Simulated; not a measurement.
# ErP, PBE: a self-consistent calculation at fixed positions

Program: an electronic-structure code (development build), plane waves with its own PAW datasets. The cell is a known structure type with other elements put in, then strained and with its atoms displaced. It was generated, and needn't be a real material.

## Input

Lengths are in Å, energies in eV and positions fractional. Keys for the starting density, mixing and convergence are left out.

```yaml
crystal:
  lattice:
    - [0.0482, 2.725836, 2.745079]
    - [2.687594, -0.029386, 2.822664]
    - [2.726919, 2.842746, -0.068711]
  atoms:
    - { symbol: Er, position: [0.013184, 0.966884, 0.989933] }
    - { symbol: P, position: [0.512286, 0.477633, 0.542884] }
kpoints:
  mp_grid: { grid: [6, 6, 6], shift: [0.0, 0.0, 0.5] }
magnetization:
  spin_polarized: false
scf:
  occupations: { method: fermi_dirac }
  lower_state_search: "off"
hamiltonian:
  pseudopotentials: { kind: paw }
  xc: pbe
basis:
  ecutwfc: 420
```

## Result

- Free energy: -12844.1430 eV per cell, -6422.0715 eV per atom (its zero depends on the PAW datasets)
- Energy extrapolated to zero smearing: -12843.8847 eV per cell
- Valence electrons: 27
- k-points at the start of the run: 108
- Spin: not polarised

Electrons near each atom are the smooth valence density's integral over a sphere (radii in Å: Er 1.40, P 1.39). The spheres may overlap, only waves up to 11 Å⁻¹ are summed, and the values aren't ionic charges.

| Atom | Electrons |
|---|---|
| Er 1 | 20.11 |
| P 2 | 4.67 |

Long-wave Fourier components of the smooth valence density, as its integral over the cell times exp(-iG·r), in electrons:

| h k l | d, Å | Re | Im |
|---|---|---|---|
| 0 0 1 | 3.277 | 13.2 | 1.59 |
| 0 1 0 | 3.214 | 12.7 | 2.84 |
| 1 1 1 | 3.175 | 12.7 | 3.28 |
| 1 0 0 | 3.100 | 12.8 | -1.08 |
| 1 1 0 | 2.815 | 15.4 | 1.84 |
| 1 0 1 | 2.795 | 15.3 | -0.82 |
| 0 1 1 | 2.682 | 14.2 | 3.37 |
| 0 1 -1 | 2.037 | 10.6 | 1.65 |
| 1 1 2 | 1.967 | 9.89 | 2.37 |
| 1 2 1 | 1.946 | 9.33 | 3.79 |
| 1 0 -1 | 1.938 | 9.93 | -1.38 |
| 2 1 1 | 1.934 | 9.98 | 0.97 |
| 1 -1 0 | 1.905 | 9.38 | -2.78 |
| 1 0 2 | 1.719 | 8.46 | 0.35 |

This state isn't known to be the ground state.
